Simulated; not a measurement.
# Cd2, PBE: a self-consistent calculation at fixed positions

Program: an electronic-structure code (development build), plane waves with its own PAW datasets. The cell matches entry 9012436 of the Crystallography Open Database, at 1.043 times its volume per atom.

## Input

Lengths are in Å, energies in eV and positions fractional. Keys for the starting density, mixing and convergence are left out.

```yaml
crystal:
  lattice:
    - [1.507382, 2.610862, 0.0]
    - [-1.507382, 2.610862, 0.0]
    - [0.0, 0.0, 5.685473]
  atoms:
    - { symbol: Cd, position: [0.33333, 0.33334, 0.25] }
    - { symbol: Cd, position: [0.66666, 0.66667, 0.75] }
kpoints:
  mp_grid: { grid: [7, 7, 3], shift: [0.0, 0.0, 0.0] }
magnetization:
  spin_polarized: false
scf:
  occupations: { method: fermi_dirac }
  lower_state_search: "off"
hamiltonian:
  pseudopotentials: { kind: paw }
  xc: pbe
basis:
  ecutwfc: 420
```

## Result

- Free energy: -16508.9650 eV per cell, -8254.4825 eV per atom (its zero depends on the PAW datasets)
- Energy extrapolated to zero smearing: -16508.9557 eV per cell
- Valence electrons: 40
- k-points at the start of the run: 16
- Spin: not polarised

Electrons near each atom are the smooth valence density's integral over a sphere (radii in Å: Cd 1.40). The spheres may overlap, only waves up to 11 Å⁻¹ are summed, and the values aren't ionic charges.

| Atom | Electrons |
|---|---|
| Cd 1 | 18.71 |
| Cd 2 | 18.71 |

Long-wave Fourier components of the smooth valence density, as its integral over the cell times exp(-iG·r), in electrons:

| h k l | d, Å | Re | Im |
|---|---|---|---|
| 0 0 2 | 2.843 | -25.9 | 0.00 |
| 0 1 0 | 2.611 | -12.1 | 0.00 |
| 1 0 0 | 2.611 | -12.1 | 0.00 |
| 1 1 0 | 2.611 | -12.1 | 0.00 |
| 0 1 1 | 2.373 | -19.2 | 0.00 |
| 0 1 -1 | 2.373 | 19.2 | 0.00 |
| 1 0 1 | 2.373 | -19.2 | 0.00 |
| 1 0 -1 | 2.373 | 19.2 | 0.00 |
| 1 1 1 | 2.373 | 19.2 | 0.00 |
| 1 1 -1 | 2.373 | -19.2 | 0.00 |
| 0 1 2 | 1.923 | 8.80 | 0.00 |
| 0 1 -2 | 1.923 | 8.80 | 0.00 |
| 1 0 2 | 1.923 | 8.80 | 0.00 |
| 1 0 -2 | 1.923 | 8.80 | 0.00 |

This state isn't known to be the ground state.
